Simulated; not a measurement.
# O12Ru2Ba4Ho2, PBE +U: a self-consistent calculation at fixed positions

Program: an electronic-structure code (development build), plane waves with its own PAW datasets. The cell is disordered. It was generated, and needn't be a real material.

## Input

Lengths are in Å, energies in eV and positions fractional. Keys for the starting density, mixing and convergence are left out.

```yaml
crystal:
  lattice:
    - [8.35862, 3.782907, -0.34486]
    - [-0.787452, 5.353563, 0.769195]
    - [0.84155, 0.04344, 6.877234]
  atoms:
    - { symbol: O, position: [0.200979, 0.586963, 0.209915] }
    - { symbol: O, position: [0.28338, 0.425414, 0.451238] }
    - { symbol: O, position: [0.344904, 0.9886, 0.872201] }
    - { symbol: O, position: [0.676556, 0.857069, 0.415971] }
    - { symbol: O, position: [0.093377, 0.109972, 0.613197] }
    - { symbol: O, position: [0.083657, 0.659207, 0.452628] }
    - { symbol: O, position: [0.863032, 0.789804, 0.356706] }
    - { symbol: O, position: [0.084189, 0.029285, 0.38713] }
    - { symbol: O, position: [0.592889, 0.968842, 0.736967] }
    - { symbol: O, position: [0.417698, 0.159097, 0.681905] }
    - { symbol: O, position: [0.758392, 0.354727, 0.952653] }
    - { symbol: O, position: [0.498728, 0.223531, 0.457023] }
    - { symbol: Ru, position: [0.406243, 0.604261, 0.034761], spin: 2.0 }
    - { symbol: Ru, position: [0.003492, 0.432307, 0.264444], spin: 2.0 }
    - { symbol: Ba, position: [0.803712, 0.174932, 0.565563] }
    - { symbol: Ba, position: [0.158899, 0.445129, 0.804082] }
    - { symbol: Ba, position: [0.462724, 0.668439, 0.585373] }
    - { symbol: Ba, position: [0.995797, 0.977578, 0.048425] }
    - { symbol: Ho, position: [0.676872, 0.784223, 0.069409], spin: 4.0 }
    - { symbol: Ho, position: [0.341755, 0.115642, 0.204896], spin: 4.0 }
kpoints:
  mp_grid: { grid: [2, 4, 3], shift: [0.5, 0.5, 0.0] }
magnetization:
  spin_polarized: true
scf:
  occupations: { method: fermi_dirac, width: 0.1144 }
hamiltonian:
  pseudopotentials: { kind: paw }
  xc: pbe
  hubbard:
    projectors: atomic
    sites: [{ species: Ru, l: d, u: 3.56, j: 0.66 }]
basis:
  ecutwfc: 420
```

## Result

- Free energy: -64980.5258 eV per cell, -3249.0263 eV per atom (its zero depends on the PAW datasets)
- Energy extrapolated to zero smearing: -64980.2851 eV per cell
- Valence electrons: 186
- k-points at the start of the run: 12
- Spin: collinear
- Total spin moment of the cell: about 10.4 μB

Electrons near each atom are the smooth valence density's integral over a sphere (radii in Å: O 0.95, Ru 1.40, Ba 1.40, Ho 1.40). The spheres may overlap, only waves up to 11 Å⁻¹ are summed, and the values aren't ionic charges. The spin moments are the program's own, from other spheres that don't overlap.

| Atom | Electrons | Spin moment, μB |
|---|---|---|
| O 1 | 5.53 | -0.02 |
| O 2 | 5.42 | 0.01 |
| O 3 | 5.57 | 0.04 |
| O 4 | 5.49 | 0.04 |
| O 5 | 5.46 | 0.00 |
| O 6 | 5.42 | -0.25 |
| O 7 | 5.51 | -0.01 |
| O 8 | 5.46 | -0.06 |
| O 9 | 5.51 | 0.02 |
| O 10 | 5.44 | 0.03 |
| O 11 | 5.45 | 0.01 |
| O 12 | 5.47 | 0.06 |
| Ru 13 | 14.97 | 1.26 |
| Ru 14 | 15.08 | 1.00 |
| Ba 15 | 7.42 | 0.02 |
| Ba 16 | 7.47 | 0.00 |
| Ba 17 | 7.46 | 0.00 |
| Ba 18 | 7.50 | 0.01 |
| Ho 19 | 18.82 | 3.50 |
| Ho 20 | 18.88 | 3.52 |

Long-wave Fourier components of the smooth valence density, as its integral over the cell times exp(-iG·r), in electrons:

| h k l | d, Å | Re | Im |
|---|---|---|---|
| 1 0 0 | 8.839 | -11.2 | -17.8 |
| 0 0 1 | 6.865 | 5.91 | -32.4 |
| 1 0 1 | 5.540 | -21.4 | -9.79 |
| 1 0 -1 | 5.311 | -8.82 | 17.1 |
| 0 1 0 | 5.234 | 7.17 | 3.68 |
| 1 1 0 | 5.126 | -32.8 | 0.51 |
| 2 0 0 | 4.420 | 1.36 | 5.37 |
| 0 1 1 | 4.408 | 2.80 | 24.5 |
| 1 1 1 | 4.403 | 1.15 | 3.51 |
| 1 -1 0 | 4.064 | 8.94 | 17.2 |
| 0 1 -1 | 3.953 | -12.4 | 10.6 |
| 2 1 0 | 3.916 | 14.9 | -2.96 |
| 1 1 -1 | 3.864 | -3.61 | -39.3 |
| 2 0 1 | 3.792 | -6.54 | 9.41 |

This state isn't known to be the ground state. An open f shell has many self-consistent states, and a run often ends in a higher one.
